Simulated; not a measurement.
# Be2Li2P2Al4N4, r2SCAN: a self-consistent calculation at fixed positions

Program: an electronic-structure code (development build), plane waves with its own PAW datasets. The cell is a stack of two films. It was generated, and needn't be a real material.

## Input

Lengths are in Å, energies in eV and positions fractional. Keys for the starting density, mixing and convergence are left out.

```yaml
crystal:
  lattice:
    - [3.862075, 0.001481, -0.011388]
    - [-0.001255, -3.236613, -0.005584]
    - [-0.036903, 0.021355, 12.462816]
  atoms:
    - { symbol: Be, position: [0.010486, 0.446523, 0.063782] }
    - { symbol: Be, position: [0.450318, 0.985909, 0.055415] }
    - { symbol: Li, position: [0.997177, 0.903986, 0.41851] }
    - { symbol: Li, position: [0.472173, 0.502093, 0.234962] }
    - { symbol: P, position: [0.036579, 0.974908, 0.190751] }
    - { symbol: P, position: [0.511523, 0.452095, 0.466204] }
    - { symbol: Al, position: [0.214768, 0.936234, 0.612847] }
    - { symbol: Al, position: [0.736125, 0.482432, 0.702065] }
    - { symbol: Al, position: [0.206374, 0.941583, 0.810536] }
    - { symbol: Al, position: [0.708454, 0.470309, 0.913037] }
    - { symbol: "N", position: [0.771847, 0.900971, 0.601517] }
    - { symbol: "N", position: [0.232949, 0.447836, 0.706608] }
    - { symbol: "N", position: [0.744304, 0.969755, 0.814812] }
    - { symbol: "N", position: [0.238534, 0.444469, 0.911133] }
kpoints:
  mp_grid: { grid: [5, 6, 2], shift: [0.5, 0.5, 0.5] }
magnetization:
  spin_polarized: false
scf:
  occupations: { method: fermi_dirac }
  lower_state_search: "off"
hamiltonian:
  pseudopotentials: { kind: paw }
  xc: r2scan
basis:
  ecutwfc: 500
```

## Result

- Free energy: -5821.4668 eV per cell, -415.8191 eV per atom (its zero depends on the PAW datasets)
- Energy extrapolated to zero smearing: -5821.4161 eV per cell
- Valence electrons: 52
- k-points at the start of the run: 30
- Spin: not polarised

Electrons near each atom are the smooth valence density's integral over a sphere (radii in Å: Be 1.31, Li 1.40, P 1.39, Al 1.40, N 1.02). The spheres may overlap, only waves up to 11 Å⁻¹ are summed, and the values aren't ionic charges.

| Atom | Electrons |
|---|---|
| Be 1 | 2.13 |
| Be 2 | 1.62 |
| Li 3 | 2.88 |
| Li 4 | 2.88 |
| P 5 | 4.59 |
| P 6 | 4.31 |
| Al 7 | 3.44 |
| Al 8 | 3.49 |
| Al 9 | 3.56 |
| Al 10 | 3.28 |
| N 11 | 5.13 |
| N 12 | 5.28 |
| N 13 | 5.24 |
| N 14 | 5.10 |

Long-wave Fourier components of the smooth valence density, as its integral over the cell times exp(-iG·r), in electrons:

| h k l | d, Å | Re | Im |
|---|---|---|---|
| 0 0 1 | 12.463 | -0.38 | 12.0 |
| 0 0 2 | 6.231 | -3.90 | -0.67 |
| 0 0 3 | 4.154 | -4.48 | 2.42 |
| 1 0 0 | 3.862 | 1.48 | -1.01 |
| 1 0 -1 | 3.695 | 1.89 | -3.79 |
| 1 0 1 | 3.683 | -0.19 | -3.55 |
| 1 0 -2 | 3.291 | -1.96 | 2.16 |
| 1 0 2 | 3.274 | 0.60 | -0.18 |
| 0 1 0 | 3.237 | -0.80 | 1.39 |
| 0 1 -1 | 3.135 | -2.83 | -2.42 |
| 0 1 1 | 3.130 | -2.22 | -3.18 |
| 0 0 4 | 3.116 | -2.11 | 5.42 |
| 0 1 -2 | 2.876 | -1.76 | 1.87 |
| 0 1 2 | 2.868 | 1.06 | -1.42 |

This state isn't known to be the ground state.
